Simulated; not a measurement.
# In12Co4, PBE: a self-consistent calculation at fixed positions

Program: an electronic-structure code (development build), plane waves with its own PAW datasets. The cell is strained, with displaced atoms. It was generated, and needn't be a real material.

## Input

Lengths are in Å, energies in eV and positions fractional. Keys for the starting density, mixing and convergence are left out.

```yaml
crystal:
  lattice:
    - [6.866036, -0.037456, 0.006116]
    - [-0.037456, 6.87747, 0.011491]
    - [0.006353, 0.011937, 7.120485]
  atoms:
    - { symbol: In, position: [0.158209, 0.325694, 0.018508] }
    - { symbol: In, position: [0.312486, 0.820112, 0.027938] }
    - { symbol: In, position: [0.855895, 0.646121, 0.017665] }
    - { symbol: In, position: [0.667811, 0.12657, 0.029783] }
    - { symbol: In, position: [0.301158, 0.837455, 0.486679] }
    - { symbol: In, position: [0.18998, 0.333232, 0.471886] }
    - { symbol: In, position: [0.605198, 0.132063, 0.446814] }
    - { symbol: In, position: [0.842786, 0.631931, 0.476385] }
    - { symbol: In, position: [0.026357, 0.966174, 0.252471] }
    - { symbol: In, position: [0.072989, 0.017239, 0.769206] }
    - { symbol: In, position: [0.483267, 0.492593, 0.799654] }
    - { symbol: In, position: [0.52377, 0.481103, 0.227761] }
    - { symbol: Co, position: [0.317803, 0.131309, 0.258072] }
    - { symbol: Co, position: [0.148921, 0.664934, 0.751088] }
    - { symbol: Co, position: [0.66219, 0.861793, 0.222978] }
    - { symbol: Co, position: [0.829611, 0.331358, 0.76926] }
kpoints:
  mp_grid: { grid: [3, 3, 3], shift: [0.5, 0.5, 0.0] }
magnetization:
  spin_polarized: false
scf:
  occupations: { method: fermi_dirac }
  lower_state_search: "off"
hamiltonian:
  pseudopotentials: { kind: paw }
  xc: pbe
basis:
  ecutwfc: 420
```

## Result

- Free energy: -87674.4104 eV per cell, -5479.6507 eV per atom (its zero depends on the PAW datasets)
- Energy extrapolated to zero smearing: -87674.2879 eV per cell
- Valence electrons: 224
- k-points at the start of the run: 14
- Spin: not polarised

Electrons near each atom are the smooth valence density's integral over a sphere (radii in Å: In 1.40, Co 1.39). The spheres may overlap, only waves up to 11 Å⁻¹ are summed, and the values aren't ionic charges.

| Atom | Electrons |
|---|---|
| In 1 | 11.58 |
| In 2 | 11.65 |
| In 3 | 11.55 |
| In 4 | 11.66 |
| In 5 | 11.66 |
| In 6 | 11.60 |
| In 7 | 11.61 |
| In 8 | 11.40 |
| In 9 | 11.81 |
| In 10 | 11.60 |
| In 11 | 11.53 |
| In 12 | 11.56 |
| Co 13 | 17.36 |
| Co 14 | 16.75 |
| Co 15 | 16.97 |
| Co 16 | 16.40 |

Long-wave Fourier components of the smooth valence density, as its integral over the cell times exp(-iG·r), in electrons:

| h k l | d, Å | Re | Im |
|---|---|---|---|
| 0 0 1 | 7.120 | 10.8 | -15.7 |
| 0 1 0 | 6.877 | 5.98 | 0.49 |
| 1 0 0 | 6.866 | 2.16 | -12.3 |
| 0 1 1 | 4.955 | -2.04 | -35.0 |
| 1 0 1 | 4.947 | 4.96 | 38.7 |
| 0 1 -1 | 4.938 | -3.57 | 37.4 |
| 1 0 -1 | 4.938 | -3.13 | -23.9 |
| 1 -1 0 | 4.886 | -3.97 | -15.5 |
| 1 1 0 | 4.832 | -1.27 | -1.50 |
| 1 -1 -1 | 4.030 | 4.19 | 42.4 |
| 1 -1 1 | 4.026 | 0.49 | -24.8 |
| 1 1 1 | 4.005 | 10.3 | 40.7 |
| 1 1 -1 | 3.992 | 4.20 | -43.3 |
| 0 0 2 | 3.560 | -21.2 | 7.59 |

This state isn't known to be the ground state.
